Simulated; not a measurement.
# Ba2Ge4, r2SCAN: a self-consistent calculation at fixed positions

Program: an electronic-structure code (development build), plane waves with its own PAW datasets. The cell is a known structure type with other elements put in, at an estimated volume. It was generated, and needn't be a real material.

## Input

Lengths are in Å, energies in eV and positions fractional. Keys for the starting density, mixing and convergence are left out.

```yaml
crystal:
  lattice:
    - [6.012714, 0.0, 0.0]
    - [0.0, 6.780239, 0.0]
    - [0.0, 0.0, 3.244664]
  atoms:
    - { symbol: Ba, position: [0.0, 0.0, 0.0] }
    - { symbol: Ba, position: [0.5, 0.5, 0.5] }
    - { symbol: Ge, position: [0.18045, 0.35889, 0.0] }
    - { symbol: Ge, position: [0.81955, 0.64111, 0.0] }
    - { symbol: Ge, position: [0.68045, 0.14111, 0.5] }
    - { symbol: Ge, position: [0.31955, 0.85889, 0.5] }
kpoints:
  mp_grid: { grid: [3, 3, 6], shift: [0.5, 0.0, 0.5] }
magnetization:
  spin_polarized: false
scf:
  occupations: { method: fermi_dirac, width: 0.0273 }
  lower_state_search: "off"
hamiltonian:
  pseudopotentials: { kind: paw }
  xc: r2scan
basis:
  ecutwfc: 500
```

## Result

- Free energy: -29130.8787 eV per cell, -4855.1464 eV per atom (its zero depends on the PAW datasets)
- Energy extrapolated to zero smearing: -29130.8681 eV per cell
- Valence electrons: 76
- k-points at the start of the run: 12
- Spin: not polarised

Electrons near each atom are the smooth valence density's integral over a sphere (radii in Å: Ba 1.40, Ge 1.40). The spheres may overlap, only waves up to 11 Å⁻¹ are summed, and the values aren't ionic charges.

| Atom | Electrons |
|---|---|
| Ba 1 | 7.94 |
| Ba 2 | 7.94 |
| Ge 3 | 13.03 |
| Ge 4 | 13.03 |
| Ge 5 | 13.03 |
| Ge 6 | 13.03 |

Long-wave Fourier components of the smooth valence density, as its integral over the cell times exp(-iG·r), in electrons:

| h k l | d, Å | Re | Im |
|---|---|---|---|
| 1 1 0 | 4.499 | -0.52 | 0.00 |
| 1 -1 0 | 4.499 | -0.52 | 0.00 |
| 0 2 0 | 3.390 | 0.02 | 0.00 |
| 2 0 0 | 3.006 | -18.1 | 0.00 |
| 1 2 0 | 2.953 | 34.0 | 0.00 |
| 1 -2 0 | 2.953 | -34.0 | 0.00 |
| 0 1 1 | 2.927 | -17.7 | 0.00 |
| 0 1 -1 | 2.927 | -17.7 | 0.00 |
| 1 0 1 | 2.855 | 21.9 | 0.00 |
| 1 0 -1 | 2.855 | 21.9 | 0.00 |
| 2 1 0 | 2.748 | -21.7 | 0.00 |
| 2 -1 0 | 2.748 | 21.7 | 0.00 |
| 1 1 1 | 2.632 | -25.0 | 0.00 |
| 1 1 -1 | 2.632 | -25.0 | 0.00 |

This state isn't known to be the ground state.
